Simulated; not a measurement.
# Tl6Tm2, r2SCAN: a self-consistent calculation at fixed positions

Program: an electronic-structure code (development build), plane waves with its own PAW datasets. The cell is strained, with displaced atoms. It was generated, and needn't be a real material.

## Input

Lengths are in Å, energies in eV and positions fractional. Keys for the starting density, mixing and convergence are left out.

```yaml
crystal:
  lattice:
    - [4.614147, 0.005456, -4.633335]
    - [0.012689, 4.622972, 0.007233]
    - [4.626394, 0.019922, 4.645583]
  atoms:
    - { symbol: Tl, position: [0.313658, 0.521027, 0.736925] }
    - { symbol: Tl, position: [0.790995, 0.508854, 0.209338] }
    - { symbol: Tl, position: [0.02982, 0.986415, 0.441735] }
    - { symbol: Tl, position: [0.496628, 0.941217, 0.012468] }
    - { symbol: Tl, position: [0.246356, 0.465186, 0.229709] }
    - { symbol: Tl, position: [0.732559, 0.418268, 0.758004] }
    - { symbol: Tm, position: [0.053852, 0.03081, 0.028393] }
    - { symbol: Tm, position: [0.482907, 0.953586, 0.515968] }
kpoints:
  mp_grid: { grid: [3, 4, 3], shift: [0.0, 0.0, 0.0] }
magnetization:
  spin_polarized: false
scf:
  occupations: { method: fermi_dirac, width: 0.0316 }
  lower_state_search: standard
hamiltonian:
  pseudopotentials: { kind: paw }
  xc: r2scan
basis:
  ecutwfc: 500
```

## Result

- Free energy: -94594.6918 eV per cell, -11824.3365 eV per atom (its zero depends on the PAW datasets)
- Energy extrapolated to zero smearing: -94594.6450 eV per cell
- Valence electrons: 124
- k-points at the start of the run: 19
- Spin: not polarised

Electrons near each atom are the smooth valence density's integral over a sphere (radii in Å: Tl 1.40, Tm 1.40). The spheres may overlap, only waves up to 11 Å⁻¹ are summed, and the values aren't ionic charges.

| Atom | Electrons |
|---|---|
| Tl 1 | 11.51 |
| Tl 2 | 11.43 |
| Tl 3 | 11.46 |
| Tl 4 | 11.44 |
| Tl 5 | 11.52 |
| Tl 6 | 11.40 |
| Tm 7 | 21.06 |
| Tm 8 | 20.96 |

Long-wave Fourier components of the smooth valence density, as its integral over the cell times exp(-iG·r), in electrons:

| h k l | d, Å | Re | Im |
|---|---|---|---|
| 0 0 1 | 6.556 | 4.37 | -6.10 |
| 1 0 0 | 6.539 | -3.71 | -11.1 |
| 1 0 -1 | 4.639 | 21.8 | 14.9 |
| 0 1 0 | 4.623 | 18.5 | 1.06 |
| 1 0 1 | 4.620 | 16.0 | -15.6 |
| 0 1 1 | 3.789 | -1.59 | -11.0 |
| 1 1 0 | 3.778 | 4.19 | -19.5 |
| 1 -1 0 | 3.772 | -0.86 | 1.70 |
| 0 1 -1 | 3.767 | -3.67 | -2.07 |
| 1 -1 -1 | 3.280 | 19.2 | 4.92 |
| 0 0 2 | 3.278 | 15.8 | -11.5 |
| 1 1 1 | 3.277 | 12.7 | 0.30 |
| 1 1 -1 | 3.270 | 15.5 | -11.8 |
| 2 0 0 | 3.269 | 16.7 | -2.07 |

This state isn't known to be the ground state.
